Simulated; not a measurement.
# TiNSn, a composed functional: a self-consistent calculation at fixed positions

Program: an electronic-structure code (development build), plane waves with its own PAW datasets. The cell is a known structure type with other elements put in, then strained and with its atoms displaced. It was generated, and needn't be a real material.

## Input

Lengths are in Å, energies in eV and positions fractional. Keys for the starting density, mixing and convergence are left out.

```yaml
crystal:
  lattice:
    - [-0.000202, 2.974978, 2.993129]
    - [2.995842, 0.073171, 2.919755]
    - [3.039085, 2.944847, 0.029928]
  atoms:
    - { symbol: Ti, position: [0.192924, 0.266899, 0.336611], spin: 1.0 }
    - { symbol: "N", position: [0.018729, 0.092414, 0.8936], spin: 0.0 }
    - { symbol: Sn, position: [0.490469, 0.535285, 0.547673], spin: 0.0 }
kpoints:
  mp_grid: { grid: [5, 5, 5], shift: [0, 0, 0] }
magnetization:
  spin_polarized: true
scf:
  occupations: { method: gaussian, width: 0.0213 }
hamiltonian:
  pseudopotentials: { kind: paw }
  xc: { preset: r2scan0, exx: 0.294 }
basis:
  ecutwfc: 500
```

## Result

- Free energy: -8921.9701 eV per cell, -2973.9900 eV per atom (its zero depends on the PAW datasets)
- Energy extrapolated to zero smearing: -8921.9701 eV per cell
- Valence electrons: 31
- k-points at the start of the run: 63
- Spin: collinear
- Total spin moment of the cell: about 0.7 μB

Electrons near each atom are the smooth valence density's integral over a sphere (radii in Å: Ti 1.40, N 1.02, Sn 1.40). The spheres may overlap, only waves up to 11 Å⁻¹ are summed, and the values aren't ionic charges. The spin moments are the program's own, from other spheres that don't overlap.

| Atom | Electrons | Spin moment, μB |
|---|---|---|
| Ti 1 | 11.38 | 0.47 |
| N 2 | 4.62 | -0.01 |
| Sn 3 | 12.56 | -0.01 |

Long-wave Fourier components of the smooth valence density, as its integral over the cell times exp(-iG·r), in electrons:

| h k l | d, Å | Re | Im |
|---|---|---|---|
| 1 1 1 | 3.458 | -2.09 | 11.6 |
| 1 0 0 | 3.458 | -2.51 | -8.44 |
| 0 0 1 | 3.409 | -10.0 | -1.89 |
| 0 1 0 | 3.344 | -6.34 | -7.80 |
| 0 1 1 | 3.017 | 4.72 | 0.74 |
| 1 1 0 | 2.940 | 3.54 | -5.37 |
| 1 0 1 | 2.922 | 3.62 | 1.29 |
| 1 0 -1 | 2.122 | 10.0 | 4.56 |
| 1 1 2 | 2.115 | 9.34 | -6.51 |
| 2 1 1 | 2.110 | 12.5 | -2.17 |
| 1 2 1 | 2.090 | 10.8 | -6.72 |
| 1 -1 0 | 2.083 | 11.7 | 4.75 |
| 0 1 -1 | 2.037 | 10.5 | 0.65 |
| 0 1 2 | 1.819 | 1.95 | 6.00 |

This state isn't known to be the ground state. A hybrid can settle in a wrong state on a partly filled d or f shell, so these values are doubtful.
